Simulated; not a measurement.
# Th4Ag2, PBE with spin-orbit coupling: a self-consistent calculation at fixed positions

Program: an electronic-structure code (development build), plane waves with its own PAW datasets. The cell is strained, with displaced atoms. It was generated, and needn't be a real material.

## Input

Lengths are in Å, energies in eV and positions fractional. Keys for the starting density, mixing and convergence are left out.

```yaml
crystal:
  lattice:
    - [-0.042517, -0.058884, 5.789023]
    - [3.806167, -4.002096, 2.905142]
    - [3.726746, 3.880158, -2.960368]
  atoms:
    - { symbol: Th, position: [0.646936, 0.548862, 0.860294] }
    - { symbol: Th, position: [0.204736, 0.187703, 0.531757] }
    - { symbol: Th, position: [0.335425, 0.513954, 0.183039] }
    - { symbol: Th, position: [0.840057, 0.780501, 0.477077] }
    - { symbol: Ag, position: [0.23754, 0.02524, 0.991015] }
    - { symbol: Ag, position: [0.796358, 0.001824, 0.051897] }
kpoints:
  mp_grid: { grid: [4, 3, 4], shift: [0.0, 0.0, 0.0] }
magnetization:
  noncollinear: true
  spin_orbit: true
scf:
  occupations: { method: fermi_dirac }
hamiltonian:
  pseudopotentials: { kind: paw_fr }
  xc: pbe
basis:
  ecutwfc: 420
```

## Result

- Free energy: -68413.6730 eV per cell, -11402.2788 eV per atom (its zero depends on the PAW datasets)
- Energy extrapolated to zero smearing: -68413.5532 eV per cell
- Valence electrons: 86
- k-points at the start of the run: 26
- Spin: spinor wavefunctions, with every site's spin moment under 0.01 μB

Electrons near each atom are the smooth valence density's integral over a sphere (radii in Å: Th 1.40, Ag 1.40). The spheres may overlap, only waves up to 11 Å⁻¹ are summed, and the values aren't ionic charges.

| Atom | Electrons |
|---|---|
| Th 1 | 8.57 |
| Th 2 | 8.52 |
| Th 3 | 8.56 |
| Th 4 | 8.56 |
| Ag 5 | 18.21 |
| Ag 6 | 18.22 |

Long-wave Fourier components of the smooth valence density, as the integral over the cell of the density times exp(-iG·r), in electrons:

| h k l | d, Å | Re | Im |
|---|---|---|---|
| 0 1 0 | 5.513 | 21.6 | 0.94 |
| 0 0 1 | 5.339 | 24.7 | -5.12 |
| 1 1 -1 | 4.698 | -0.70 | 0.04 |
| 1 0 -1 | 4.623 | -2.47 | 2.03 |
| 1 0 0 | 4.607 | 3.65 | -1.88 |
| 1 1 0 | 4.556 | -0.76 | -1.17 |
| 0 1 -1 | 3.910 | 18.2 | 1.03 |
| 0 1 1 | 3.765 | 20.3 | -4.10 |
| 1 2 -1 | 3.020 | 7.53 | 0.25 |
| 1 -1 0 | 2.990 | 18.2 | -0.67 |
| 1 1 -2 | 2.980 | -17.7 | -1.53 |
| 1 -1 -1 | 2.961 | -7.11 | 0.79 |
| 1 2 0 | 2.948 | -7.61 | 0.26 |
| 1 0 -2 | 2.928 | 6.73 | 1.03 |

This state isn't known to be the ground state.
